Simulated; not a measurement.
# Au4Cs2Y2, a composed functional: a self-consistent calculation at fixed positions

Program: an electronic-structure code (development build), plane waves with its own PAW datasets. The cell is a known structure type with other elements put in, at an estimated volume. It was generated, and needn't be a real material.

## Input

Lengths are in Å, energies in eV and positions fractional. Keys for the starting density, mixing and convergence are left out.

```yaml
crystal:
  lattice:
    - [3.923452, 0.0, 0.0]
    - [-1.961726, 3.397814, 0.0]
    - [0.0, 0.0, 14.65952]
  atoms:
    - { symbol: Au, position: [0.3333, 0.6667, 0.43] }
    - { symbol: Au, position: [0.6666, 0.3333, 0.93] }
    - { symbol: Au, position: [0.3333, 0.6667, 0.07] }
    - { symbol: Au, position: [0.6667, 0.3334, 0.57] }
    - { symbol: Cs, position: [0.6667, 0.3333, 0.25] }
    - { symbol: Cs, position: [0.3334, 0.6667, 0.75] }
    - { symbol: "Y", position: [0.0, 0.0, 0.5] }
    - { symbol: "Y", position: [0.0, 0.0, 0.0] }
kpoints:
  mp_grid: { grid: [5, 5, 2], shift: [0.0, 0.0, 0.0] }
magnetization:
  spin_polarized: false
scf:
  occupations: { method: fermi_dirac }
  lower_state_search: "off"
hamiltonian:
  pseudopotentials: { kind: paw }
  xc:
    exchange: { pbe: { weight: 1.0, kappa: 0.57, mu: 0.1365 } }
    correlation: pbesol
basis:
  ecutwfc: 420
```

## Result

- Free energy: -70889.0723 eV per cell, -8861.1340 eV per atom (its zero depends on the PAW datasets)
- Energy extrapolated to zero smearing: -70888.9625 eV per cell
- Valence electrons: 116
- k-points at the start of the run: 26
- Spin: not polarised

Electrons near each atom are the smooth valence density's integral over a sphere (radii in Å: Au 1.40, Cs 1.40, Y 1.40). The spheres may overlap, only waves up to 11 Å⁻¹ are summed, and the values aren't ionic charges.

| Atom | Electrons |
|---|---|
| Au 1 | 18.24 |
| Au 2 | 18.24 |
| Au 3 | 18.24 |
| Au 4 | 18.24 |
| Cs 5 | 6.71 |
| Cs 6 | 6.71 |
| Y 7 | 9.85 |
| Y 8 | 9.85 |

Long-wave Fourier components of the smooth valence density, as its integral over the cell times exp(-iG·r), in electrons:

| h k l | d, Å | Re | Im |
|---|---|---|---|
| 0 0 2 | 7.330 | 48.9 | 0.00 |
| 0 0 4 | 3.665 | 11.0 | 0.00 |
| 0 1 0 | 3.398 | -17.6 | 0.00 |
| 1 0 0 | 3.398 | -17.6 | 0.00 |
| 1 -1 0 | 3.398 | -17.6 | -0.01 |
| 0 1 1 | 3.310 | 12.5 | -0.01 |
| 0 1 -1 | 3.310 | -12.5 | 0.00 |
| 1 0 1 | 3.310 | -12.5 | -0.01 |
| 1 0 -1 | 3.310 | 12.5 | 0.00 |
| 1 -1 1 | 3.310 | 12.5 | 0.01 |
| 1 -1 -1 | 3.310 | -12.5 | -0.01 |
| 0 1 2 | 3.083 | -1.17 | 0.01 |
| 0 1 -2 | 3.083 | -1.18 | 0.00 |
| 1 0 2 | 3.083 | -1.17 | -0.01 |

This state isn't known to be the ground state.
